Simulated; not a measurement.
# Li4S8Ga4Ag4P6I2, r2SCAN: a self-consistent calculation at fixed positions

Program: an electronic-structure code (development build), plane waves with its own PAW datasets. The cell is a stack of two films. It was generated, and needn't be a real material.

## Input

Lengths are in Å, energies in eV and positions fractional. Keys for the starting density, mixing and convergence are left out.

```yaml
crystal:
  lattice:
    - [6.099997, 0.038175, -0.038154]
    - [0.452025, 7.049537, 0.012778]
    - [-0.089884, 0.032221, 14.307056]
  atoms:
    - { symbol: Li, position: [0.647161, 0.862727, 0.196754] }
    - { symbol: Li, position: [0.134732, 0.039117, 0.323642] }
    - { symbol: Li, position: [0.149803, 0.543746, 0.454366] }
    - { symbol: Li, position: [0.642706, 0.370026, 0.059219] }
    - { symbol: S, position: [0.037735, 0.360928, 0.070346] }
    - { symbol: S, position: [0.529291, 0.551753, 0.447779] }
    - { symbol: S, position: [0.532894, 0.048036, 0.330185] }
    - { symbol: S, position: [0.035267, 0.854463, 0.190687] }
    - { symbol: S, position: [0.511874, 0.518938, 0.195847] }
    - { symbol: S, position: [0.022241, 0.387413, 0.321315] }
    - { symbol: S, position: [0.02204, 0.883716, 0.46183] }
    - { symbol: S, position: [0.515633, 0.028638, 0.062608] }
    - { symbol: Ga, position: [0.157007, 0.528486, 0.196357] }
    - { symbol: Ga, position: [0.656601, 0.391239, 0.322727] }
    - { symbol: Ga, position: [0.650685, 0.889071, 0.451833] }
    - { symbol: Ga, position: [0.1398, 0.032842, 0.068648] }
    - { symbol: Ag, position: [0.190236, 0.583076, 0.92057] }
    - { symbol: Ag, position: [0.512773, 0.056328, 0.798961] }
    - { symbol: Ag, position: [0.757768, 0.471385, 0.711177] }
    - { symbol: Ag, position: [0.090371, 0.935388, 0.588172] }
    - { symbol: P, position: [0.433861, 0.27797, 0.942155] }
    - { symbol: P, position: [0.533418, 0.758182, 0.908299] }
    - { symbol: P, position: [0.799253, 0.537967, 0.873707] }
    - { symbol: P, position: [0.465312, 0.984129, 0.628996] }
    - { symbol: P, position: [0.777114, 0.753882, 0.620045] }
    - { symbol: P, position: [0.877211, 0.234429, 0.577391] }
    - { symbol: I, position: [0.274891, 0.473605, 0.696674] }
    - { symbol: I, position: [0.984817, 0.002307, 0.802169] }
kpoints:
  mp_grid: { grid: [3, 3, 2], shift: [0.0, 0.0, 0.0] }
magnetization:
  spin_polarized: false
scf:
  occupations: { method: fermi_dirac }
  lower_state_search: "off"
hamiltonian:
  pseudopotentials: { kind: paw }
  xc: r2scan
basis:
  ecutwfc: 500
```

## Result

- Free energy: -73258.7192 eV per cell, -2616.3828 eV per atom (its zero depends on the PAW datasets)
- Energy extrapolated to zero smearing: -73258.5321 eV per cell
- Valence electrons: 252
- k-points at the start of the run: 10
- Spin: not polarised

Electrons near each atom are the smooth valence density's integral over a sphere (radii in Å: Li 1.40, S 1.32, Ga 1.40, Ag 1.40, P 1.39, I 1.40). The spheres may overlap, only waves up to 11 Å⁻¹ are summed, and the values aren't ionic charges.

| Atom | Electrons |
|---|---|
| Li 1 | 2.89 |
| Li 2 | 2.86 |
| Li 3 | 2.82 |
| Li 4 | 3.07 |
| S 5 | 5.38 |
| S 6 | 5.34 |
| S 7 | 5.42 |
| S 8 | 5.40 |
| S 9 | 5.56 |
| S 10 | 5.48 |
| S 11 | 6.17 |
| S 12 | 5.29 |
| Ga 13 | 12.39 |
| Ga 14 | 12.32 |
| Ga 15 | 12.17 |
| Ga 16 | 12.01 |
| Ag 17 | 18.06 |
| Ag 18 | 18.04 |
| Ag 19 | 18.14 |
| Ag 20 | 18.83 |
| P 21 | 4.23 |
| P 22 | 4.33 |
| P 23 | 4.45 |
| P 24 | 4.34 |
| P 25 | 4.41 |
| P 26 | 4.09 |
| I 27 | 15.04 |
| I 28 | 15.03 |

Long-wave Fourier components of the smooth valence density, as its integral over the cell times exp(-iG·r), in electrons:

| h k l | d, Å | Re | Im |
|---|---|---|---|
| 0 0 1 | 14.306 | -1.85 | 33.7 |
| 0 0 2 | 7.153 | -26.2 | -0.69 |
| 0 1 0 | 7.046 | -0.20 | 5.01 |
| 0 1 1 | 6.333 | -13.0 | 0.78 |
| 0 1 -1 | 6.310 | -8.28 | -20.9 |
| 1 0 0 | 6.085 | 10.6 | -11.4 |
| 1 0 -1 | 5.625 | 1.92 | -29.6 |
| 1 0 1 | 5.574 | 1.40 | -24.9 |
| 0 1 2 | 5.031 | 24.6 | 17.3 |
| 0 1 -2 | 5.008 | 23.8 | 21.1 |
| 1 1 0 | 4.774 | 12.6 | 14.0 |
| 0 0 3 | 4.769 | -0.98 | -10.8 |
| 1 0 -2 | 4.664 | 25.4 | 11.2 |
| 1 0 2 | 4.606 | -8.07 | -38.3 |

This state isn't known to be the ground state.
